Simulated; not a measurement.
# Sr2MoMgO6, r2SCAN: a self-consistent calculation at fixed positions

Program: an electronic-structure code (development build), plane waves with its own PAW datasets. The cell is strained, with displaced atoms. It was generated, and needn't be a real material.

## Input

Lengths are in Å, energies in eV and positions fractional. Keys for the starting density, mixing and convergence are left out.

```yaml
crystal:
  lattice:
    - [0.066152, 5.65836, 0.091683]
    - [5.514349, 0.067581, -0.06951]
    - [2.840367, 2.796232, -4.047787]
  atoms:
    - { symbol: Sr, position: [0.256643, 0.748356, 0.506808] }
    - { symbol: Sr, position: [0.748665, 0.265051, 0.483571] }
    - { symbol: Mo, position: [0.029696, 0.01372, 0.984445] }
    - { symbol: Mg, position: [0.49877, 0.487675, 0.015237] }
    - { symbol: O, position: [0.228113, 0.236811, 0.507781] }
    - { symbol: O, position: [0.769588, 0.756306, 0.48747] }
    - { symbol: O, position: [0.222691, 0.245579, 0.016613] }
    - { symbol: O, position: [0.774341, 0.74276, 0.976745] }
    - { symbol: O, position: [0.262944, 0.790258, 0.00955] }
    - { symbol: O, position: [0.744427, 0.218827, 0.971676] }
kpoints:
  mp_grid: { grid: [4, 4, 5], shift: [0.5, 0.0, 0.5] }
magnetization:
  spin_polarized: false
scf:
  occupations: { method: methfessel_paxton, width: 0.194 }
  lower_state_search: "off"
hamiltonian:
  pseudopotentials: { kind: paw }
  xc: r2scan
basis:
  ecutwfc: 500
```

## Result

- Free energy: -17427.9806 eV per cell, -1742.7981 eV per atom (its zero depends on the PAW datasets)
- Energy extrapolated to zero smearing: -17427.9806 eV per cell
- Valence electrons: 80
- k-points at the start of the run: 40
- Spin: not polarised

Electrons near each atom are the smooth valence density's integral over a sphere (radii in Å: Sr 1.40, Mo 1.40, Mg 1.40, O 0.95). The spheres may overlap, only waves up to 11 Å⁻¹ are summed, and the values aren't ionic charges.

| Atom | Electrons |
|---|---|
| Sr 1 | 8.01 |
| Sr 2 | 8.02 |
| Mo 3 | 13.71 |
| Mg 4 | 9.82 |
| O 5 | 5.76 |
| O 6 | 5.70 |
| O 7 | 5.80 |
| O 8 | 5.71 |
| O 9 | 5.83 |
| O 10 | 5.75 |

Long-wave Fourier components of the smooth valence density, as its integral over the cell times exp(-iG·r), in electrons:

| h k l | d, Å | Re | Im |
|---|---|---|---|
| 1 0 0 | 4.713 | 4.07 | -1.68 |
| 0 1 1 | 4.614 | 3.90 | 0.31 |
| 1 0 1 | 4.569 | 0.98 | -0.08 |
| 0 1 0 | 4.506 | 4.12 | -1.45 |
| 0 0 1 | 4.056 | 15.3 | 0.48 |
| 1 1 1 | 3.996 | 14.4 | -1.55 |
| 1 -1 0 | 3.900 | 15.4 | -2.30 |
| 1 -1 -1 | 2.870 | 13.9 | -0.97 |
| 1 1 0 | 2.854 | 13.5 | -2.93 |
| 1 1 2 | 2.840 | 12.6 | -2.08 |
| 2 0 1 | 2.827 | 13.7 | -2.72 |
| 0 2 1 | 2.756 | 14.8 | -0.90 |
| 1 -1 1 | 2.755 | 13.2 | -1.35 |
| 1 0 -1 | 2.472 | 0.07 | -2.42 |

This state isn't known to be the ground state.
